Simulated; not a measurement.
# V6Sb2, PBE: a self-consistent calculation at fixed positions

Program: an electronic-structure code (development build), plane waves with its own PAW datasets. The cell is a slab in vacuum. It was generated, and needn't be a real material.

## Input

Lengths are in Å, energies in eV and positions fractional. Keys for the starting density, mixing and convergence are left out.

```yaml
crystal:
  lattice:
    - [4.761395, 0.0, 0.0]
    - [0.101003, 4.794908, 0.0]
    - [0.0, 0.0, 12.088242]
  atoms:
    - { symbol: V, position: [0.990174, 0.489276, 0.140307] }
    - { symbol: V, position: [0.741993, 0.990654, 0.244978] }
    - { symbol: V, position: [0.988178, 0.494417, 0.335064] }
    - { symbol: V, position: [0.2395, 0.005325, 0.242472] }
    - { symbol: V, position: [0.506599, 0.75323, 0.055155] }
    - { symbol: V, position: [0.487981, 0.255745, 0.04757] }
    - { symbol: Sb, position: [0.993483, 0.003707, 0.046917] }
    - { symbol: Sb, position: [0.501255, 0.455158, 0.237273] }
kpoints:
  mp_grid: { grid: [4, 4, 1], shift: [0.5, 0.5, 0.0] }
magnetization:
  spin_polarized: false
scf:
  occupations: { method: fermi_dirac }
  lower_state_search: "off"
hamiltonian:
  pseudopotentials: { kind: paw }
  xc: pbe
basis:
  ecutwfc: 420
```

## Result

- Free energy: -30437.7354 eV per cell, -3804.7169 eV per atom (its zero depends on the PAW datasets)
- Energy extrapolated to zero smearing: -30437.5203 eV per cell
- Valence electrons: 108
- k-points at the start of the run: 8
- Spin: not polarised

Electrons near each atom are the smooth valence density's integral over a sphere (radii in Å: V 1.40, Sb 1.40). The spheres may overlap, only waves up to 11 Å⁻¹ are summed, and the values aren't ionic charges.

| Atom | Electrons |
|---|---|
| V 1 | 12.57 |
| V 2 | 12.55 |
| V 3 | 12.16 |
| V 4 | 12.53 |
| V 5 | 12.49 |
| V 6 | 12.54 |
| Sb 7 | 13.53 |
| Sb 8 | 13.75 |

Long-wave Fourier components of the smooth valence density, as its integral over the cell times exp(-iG·r), in electrons:

| h k l | d, Å | Re | Im |
|---|---|---|---|
| 0 0 1 | 12.088 | 41.4 | -72.3 |
| 0 0 2 | 6.044 | -14.5 | -26.2 |
| 0 1 0 | 4.795 | 0.56 | -4.40 |
| 1 0 0 | 4.760 | 0.22 | 1.69 |
| 0 1 1 | 4.457 | 5.82 | 2.92 |
| 0 1 -1 | 4.457 | 12.7 | -4.76 |
| 1 0 1 | 4.429 | -6.76 | -2.40 |
| 1 0 -1 | 4.429 | -9.43 | 2.36 |
| 0 0 3 | 4.029 | 14.3 | 0.48 |
| 0 1 2 | 3.756 | 5.75 | -2.29 |
| 0 1 -2 | 3.756 | 6.24 | 6.70 |
| 1 0 2 | 3.740 | -3.32 | 5.98 |
| 1 0 -2 | 3.740 | -2.84 | -7.03 |
| 1 1 0 | 3.414 | -0.48 | 0.60 |

This state isn't known to be the ground state.
